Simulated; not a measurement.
# Ca2Cr2F8O4, a composed functional: a self-consistent calculation at fixed positions

Program: an electronic-structure code (development build), plane waves with its own PAW datasets. The cell is a known structure type with other elements put in, at an estimated volume. It was generated, and needn't be a real material.

## Input

Lengths are in Å, energies in eV and positions fractional. Keys for the starting density, mixing and convergence are left out.

```yaml
crystal:
  lattice:
    - [4.961745, 0.0, 0.0]
    - [-2.347257, 6.424616, 0.0]
    - [-0.593792, -1.656068, 6.784312]
  atoms:
    - { symbol: Ca, position: [0.3562, 0.3876, 0.2225] }
    - { symbol: Ca, position: [0.6438, 0.6124, 0.7775] }
    - { symbol: Cr, position: [0.9945, 0.8281, 0.3384] }
    - { symbol: Cr, position: [0.0055, 0.1719, 0.6616] }
    - { symbol: F, position: [0.2315, 0.6851, 0.2942] }
    - { symbol: F, position: [0.7685, 0.3149, 0.7058] }
    - { symbol: F, position: [0.1998, 0.0205, 0.208] }
    - { symbol: F, position: [0.8002, 0.9795, 0.792] }
    - { symbol: F, position: [0.7342, 0.6746, 0.1146] }
    - { symbol: F, position: [0.2658, 0.3254, 0.8854] }
    - { symbol: F, position: [0.2343, 0.3701, 0.5394] }
    - { symbol: F, position: [0.7657, 0.6299, 0.4606] }
    - { symbol: O, position: [0.7835, 0.2524, 0.1499] }
    - { symbol: O, position: [0.2165, 0.7476, 0.8501] }
    - { symbol: O, position: [0.2202, 0.9948, 0.5884] }
    - { symbol: O, position: [0.7798, 0.0052, 0.4116] }
kpoints:
  mp_grid: { grid: [4, 3, 3], shift: [0.0, 0.0, 0.5] }
magnetization:
  spin_polarized: false
scf:
  occupations: { method: fermi_dirac }
  lower_state_search: "off"
hamiltonian:
  pseudopotentials: { kind: paw }
  xc: { exchange: { b88: 0.55, pbe: 0.45 }, correlation: lda }
basis:
  ecutwfc: 420
```

## Result

- Free energy: -19349.1385 eV per cell, -1209.3212 eV per atom (its zero depends on the PAW datasets)
- Energy extrapolated to zero smearing: -19348.7598 eV per cell
- Valence electrons: 128
- k-points at the start of the run: 19
- Spin: not polarised

Electrons near each atom are the smooth valence density's integral over a sphere (radii in Å: Ca 1.40, Cr 1.40, F 0.96, O 0.95). The spheres may overlap, only waves up to 11 Å⁻¹ are summed, and the values aren't ionic charges.

| Atom | Electrons |
|---|---|
| Ca 1 | 8.42 |
| Ca 2 | 8.42 |
| Cr 3 | 15.12 |
| Cr 4 | 15.12 |
| F 5 | 6.74 |
| F 6 | 6.74 |
| F 7 | 6.71 |
| F 8 | 6.71 |
| F 9 | 6.76 |
| F 10 | 6.76 |
| F 11 | 6.77 |
| F 12 | 6.77 |
| O 13 | 5.27 |
| O 14 | 5.27 |
| O 15 | 5.55 |
| O 16 | 5.55 |

Long-wave Fourier components of the smooth valence density, as its integral over the cell times exp(-iG·r), in electrons:

| h k l | d, Å | Re | Im |
|---|---|---|---|
| 0 0 1 | 6.784 | -16.2 | 0.00 |
| 0 1 0 | 6.241 | 2.97 | 0.00 |
| 0 1 -1 | 5.256 | -26.5 | 0.00 |
| 1 0 0 | 4.598 | 22.9 | 0.00 |
| 1 -1 0 | 4.596 | 30.1 | 0.00 |
| 1 0 -1 | 4.133 | -6.12 | 0.00 |
| 0 1 1 | 4.131 | 10.0 | 0.00 |
| 1 -1 1 | 3.824 | -23.3 | 0.00 |
| 1 -1 -1 | 3.786 | 13.0 | 0.00 |
| 1 0 1 | 3.546 | -21.7 | 0.00 |
| 0 0 2 | 3.392 | -27.1 | 0.00 |
| 0 1 -2 | 3.330 | 22.2 | 0.00 |
| 1 1 0 | 3.184 | 12.2 | 0.00 |
| 1 1 -1 | 3.184 | -19.5 | 0.00 |

This state isn't known to be the ground state.
